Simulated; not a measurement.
# S4Cl4Y4, PBE: a self-consistent calculation at fixed positions

Program: an electronic-structure code (development build), plane waves with its own PAW datasets. The cell is a known structure type with other elements put in, at an estimated volume. It was generated, and needn't be a real material.

## Input

Lengths are in Å, energies in eV and positions fractional. Keys for the starting density, mixing and convergence are left out.

```yaml
crystal:
  lattice:
    - [7.901176, 0.0, 0.0]
    - [0.0, 9.346513, 0.0]
    - [0.0, 0.0, 3.806054]
  atoms:
    - { symbol: S, position: [0.825, 0.08, 0.25] }
    - { symbol: S, position: [0.175, 0.92, 0.75] }
    - { symbol: S, position: [0.325, 0.42, 0.25] }
    - { symbol: S, position: [0.675, 0.58, 0.75] }
    - { symbol: Cl, position: [0.515, 0.835, 0.25] }
    - { symbol: Cl, position: [0.485, 0.165, 0.75] }
    - { symbol: Cl, position: [0.015, 0.665, 0.25] }
    - { symbol: Cl, position: [0.985, 0.335, 0.75] }
    - { symbol: "Y", position: [0.12, 0.145, 0.25] }
    - { symbol: "Y", position: [0.88, 0.855, 0.75] }
    - { symbol: "Y", position: [0.62, 0.355, 0.25] }
    - { symbol: "Y", position: [0.38, 0.645, 0.75] }
kpoints:
  mp_grid: { grid: [3, 2, 5], shift: [0.0, 0.0, 0.5] }
magnetization:
  spin_polarized: false
scf:
  occupations: { method: fermi_dirac }
  lower_state_search: "off"
hamiltonian:
  pseudopotentials: { kind: paw }
  xc: pbe
total_charge: -1
basis:
  ecutwfc: 420
```

## Result

- Free energy: -23334.8999 eV per cell, -1944.5750 eV per atom (its zero depends on the PAW datasets)
- Energy extrapolated to zero smearing: -23334.8449 eV per cell
- Valence electrons: 97
- k-points at the start of the run: 12
- Spin: not polarised

Electrons near each atom are the smooth valence density's integral over a sphere (radii in Å: S 1.32, Cl 1.28, Y 1.40). The spheres may overlap, only waves up to 11 Å⁻¹ are summed, and the values aren't ionic charges.

| Atom | Electrons |
|---|---|
| S 1 | 5.48 |
| S 2 | 5.48 |
| S 3 | 5.48 |
| S 4 | 5.48 |
| Cl 5 | 6.25 |
| Cl 6 | 6.25 |
| Cl 7 | 6.25 |
| Cl 8 | 6.25 |
| Y 9 | 8.94 |
| Y 10 | 8.94 |
| Y 11 | 8.94 |
| Y 12 | 8.94 |

Long-wave Fourier components of the smooth valence density, as its integral over the cell times exp(-iG·r), in electrons:

| h k l | d, Å | Re | Im |
|---|---|---|---|
| 1 1 0 | 6.034 | 11.6 | 0.00 |
| 1 -1 0 | 6.034 | 11.6 | 0.00 |
| 0 2 0 | 4.673 | -8.14 | 0.00 |
| 1 2 0 | 4.022 | -7.72 | 0.00 |
| 1 -2 0 | 4.022 | 7.72 | 0.00 |
| 2 0 0 | 3.951 | 11.9 | 0.00 |
| 2 1 0 | 3.639 | -11.5 | 0.00 |
| 2 -1 0 | 3.639 | 11.5 | 0.00 |
| 0 1 1 | 3.525 | -11.2 | 0.00 |
| 0 1 -1 | 3.525 | 11.2 | 0.00 |
| 1 1 1 | 3.219 | 0.71 | 0.00 |
| 1 1 -1 | 3.219 | -0.71 | 0.00 |
| 1 -1 1 | 3.219 | 0.71 | 0.00 |
| 1 -1 -1 | 3.219 | -0.71 | 0.00 |

This state isn't known to be the ground state.
